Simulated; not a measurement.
# RuNb, LDA: a self-consistent calculation at fixed positions

Program: an electronic-structure code (development build), plane waves with its own PAW datasets. The cell is a known structure type with other elements put in, at an estimated volume. It was generated, and needn't be a real material.

## Input

Lengths are in Å, energies in eV and positions fractional. Keys for the starting density, mixing and convergence are left out.

```yaml
crystal:
  lattice:
    - [3.054016, 0.0, 0.0]
    - [0.0, 3.054016, 0.0]
    - [0.0, 0.0, 3.188145]
  atoms:
    - { symbol: Ru, position: [0.0, 0.0, 0.0] }
    - { symbol: Nb, position: [0.5, 0.5, 0.5] }
kpoints:
  mp_grid: { grid: [6, 6, 6], shift: [0.0, 0.0, 0.0] }
magnetization:
  spin_polarized: false
scf:
  occupations: { method: fermi_dirac }
  lower_state_search: "off"
hamiltonian:
  pseudopotentials: { kind: paw }
  xc: lda
basis:
  ecutwfc: 420
```

## Result

- Free energy: -10201.1991 eV per cell, -5100.5995 eV per atom (its zero depends on the PAW datasets)
- Energy extrapolated to zero smearing: -10201.1589 eV per cell
- Valence electrons: 29
- k-points at the start of the run: 40
- Spin: not polarised

Electrons near each atom are the smooth valence density's integral over a sphere (radii in Å: Ru 1.40, Nb 1.40). The spheres may overlap, only waves up to 11 Å⁻¹ are summed, and the values aren't ionic charges.

| Atom | Electrons |
|---|---|
| Ru 1 | 15.50 |
| Nb 2 | 11.66 |

Long-wave Fourier components of the smooth valence density, as its integral over the cell times exp(-iG·r), in electrons:

| h k l | d, Å | Re | Im |
|---|---|---|---|
| 0 0 1 | 3.188 | 2.94 | 0.00 |
| 0 1 0 | 3.054 | 2.90 | 0.00 |
| 1 0 0 | 3.054 | 2.90 | 0.00 |
| 0 1 1 | 2.205 | 11.1 | 0.00 |
| 0 1 -1 | 2.205 | 11.1 | 0.00 |
| 1 0 1 | 2.205 | 11.1 | 0.00 |
| 1 0 -1 | 2.205 | 11.1 | 0.00 |
| 1 1 0 | 2.159 | 10.7 | 0.00 |
| 1 -1 0 | 2.159 | 10.7 | 0.00 |
| 1 1 1 | 1.788 | 1.72 | 0.00 |
| 1 1 -1 | 1.788 | 1.72 | 0.00 |
| 1 -1 1 | 1.788 | 1.72 | 0.00 |
| 1 -1 -1 | 1.788 | 1.72 | 0.00 |
| 0 0 2 | 1.594 | 5.73 | 0.00 |

This state isn't known to be the ground state.
